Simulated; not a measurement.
# InPd2Sc, PBE: a self-consistent calculation at fixed positions

Program: an electronic-structure code (development build), plane waves with its own PAW datasets. The cell is a known structure type with other elements put in, then strained and with its atoms displaced. It was generated, and needn't be a real material.

## Input

Lengths are in Å, energies in eV and positions fractional. Keys for the starting density, mixing and convergence are left out.

```yaml
crystal:
  lattice:
    - [0.119283, 3.206411, 3.064755]
    - [3.34387, -0.023988, 3.208026]
    - [3.372777, 3.378589, -0.052895]
  atoms:
    - { symbol: In, position: [0.468754, 0.489383, 0.516976] }
    - { symbol: Pd, position: [0.296824, 0.245061, 0.224381] }
    - { symbol: Pd, position: [0.762668, 0.733043, 0.757655] }
    - { symbol: Sc, position: [0.985837, 0.93344, 0.021469] }
kpoints:
  mp_grid: { grid: [5, 5, 5], shift: [0.0, 0.0, 0.5] }
magnetization:
  spin_polarized: false
scf:
  occupations: { method: fermi_dirac }
  lower_state_search: "off"
hamiltonian:
  pseudopotentials: { kind: paw }
  xc: pbe
basis:
  ecutwfc: 420
```

## Result

- Free energy: -21682.0334 eV per cell, -5420.5083 eV per atom (its zero depends on the PAW datasets)
- Energy extrapolated to zero smearing: -21681.9960 eV per cell
- Valence electrons: 60
- k-points at the start of the run: 63
- Spin: not polarised

Electrons near each atom are the smooth valence density's integral over a sphere (radii in Å: In 1.40, Pd 1.40, Sc 1.40). The spheres may overlap, only waves up to 11 Å⁻¹ are summed, and the values aren't ionic charges.

| Atom | Electrons |
|---|---|
| In 1 | 11.69 |
| Pd 2 | 17.42 |
| Pd 3 | 17.43 |
| Sc 4 | 9.73 |

Long-wave Fourier components of the smooth valence density, as its integral over the cell times exp(-iG·r), in electrons:

| h k l | d, Å | Re | Im |
|---|---|---|---|
| 0 0 1 | 3.850 | 1.32 | 0.11 |
| 0 1 0 | 3.812 | -3.19 | 2.40 |
| 1 1 1 | 3.767 | -0.82 | 1.26 |
| 1 0 0 | 3.589 | -4.11 | -0.51 |
| 1 0 1 | 3.297 | -9.86 | 3.71 |
| 0 1 1 | 3.295 | -10.1 | -1.54 |
| 1 1 0 | 3.158 | -10.5 | 8.15 |
| 1 1 2 | 2.386 | 29.5 | 1.38 |
| 0 1 -1 | 2.354 | 28.2 | 3.85 |
| 1 2 1 | 2.315 | 27.0 | 4.85 |
| 1 -1 0 | 2.279 | 27.1 | -5.27 |
| 1 0 -1 | 2.246 | 26.3 | -1.40 |
| 2 1 1 | 2.213 | 25.5 | -0.23 |
| 1 0 2 | 2.036 | -2.27 | -0.55 |

This state isn't known to be the ground state.
